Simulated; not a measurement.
# GeOs, r2SCANh: a self-consistent calculation at fixed positions

Program: an electronic-structure code (development build), plane waves with its own PAW datasets. The cell is a known structure type with other elements put in, then strained and with its atoms displaced. It was generated, and needn't be a real material.

## Input

Lengths are in Å, energies in eV and positions fractional. Keys for the starting density, mixing and convergence are left out.

```yaml
crystal:
  lattice:
    - [-0.014732, 2.601573, 2.569068]
    - [2.398616, -0.007997, 2.562333]
    - [2.438234, 2.634456, -0.047615]
  atoms:
    - { symbol: Ge, position: [0.009214, 0.039977, 0.027605] }
    - { symbol: Os, position: [0.502346, 0.508146, 0.553642] }
kpoints:
  mp_grid: { grid: [4, 4, 4], shift: [0, 0, 0] }
magnetization:
  spin_polarized: false
scf:
  occupations: { method: fermi_dirac }
hamiltonian:
  pseudopotentials: { kind: paw }
  xc: r2scanh
basis:
  ecutwfc: 500
```

## Result

The hybrid ran on the mesh above. Its free energy and density were then corrected to a 6×6×6 mesh, by adding the change that an r2SCAN run showed between the two meshes.

- Free energy: -15696.5254 eV per cell, -7848.2627 eV per atom (its zero depends on the PAW datasets)
- Valence electrons: 30
- k-points at the start of the run: 36
- Spin: not polarised

Electrons near each atom are the smooth valence density's integral over a sphere (radii in Å: Ge 1.40, Os 1.40). The spheres may overlap, only waves up to 11 Å⁻¹ are summed, and the values aren't ionic charges.

| Atom | Electrons |
|---|---|
| Ge 1 | 13.41 |
| Os 2 | 14.95 |

Long-wave Fourier components of the smooth valence density, as its integral over the cell times exp(-iG·r), in electrons:

| h k l | d, Å | Re | Im |
|---|---|---|---|
| 0 0 1 | 2.981 | 0.92 | 1.38 |
| 1 0 0 | 2.932 | 0.59 | -0.43 |
| 0 1 0 | 2.917 | 0.33 | -1.95 |
| 1 1 1 | 2.908 | 0.26 | -0.95 |
| 1 0 1 | 2.622 | 15.9 | -4.72 |
| 1 1 0 | 2.589 | 16.0 | -3.17 |
| 0 1 1 | 2.425 | 14.1 | -6.11 |
| 0 1 -1 | 1.857 | 11.1 | 0.71 |
| 2 1 1 | 1.828 | 9.73 | -5.23 |
| 1 0 -1 | 1.789 | 10.5 | 2.06 |
| 1 1 2 | 1.789 | 8.27 | -6.80 |
| 1 -1 0 | 1.772 | 10.5 | 1.41 |
| 1 2 1 | 1.751 | 8.34 | -6.07 |
| 1 0 2 | 1.582 | 3.16 | -0.45 |

This state isn't known to be the ground state.
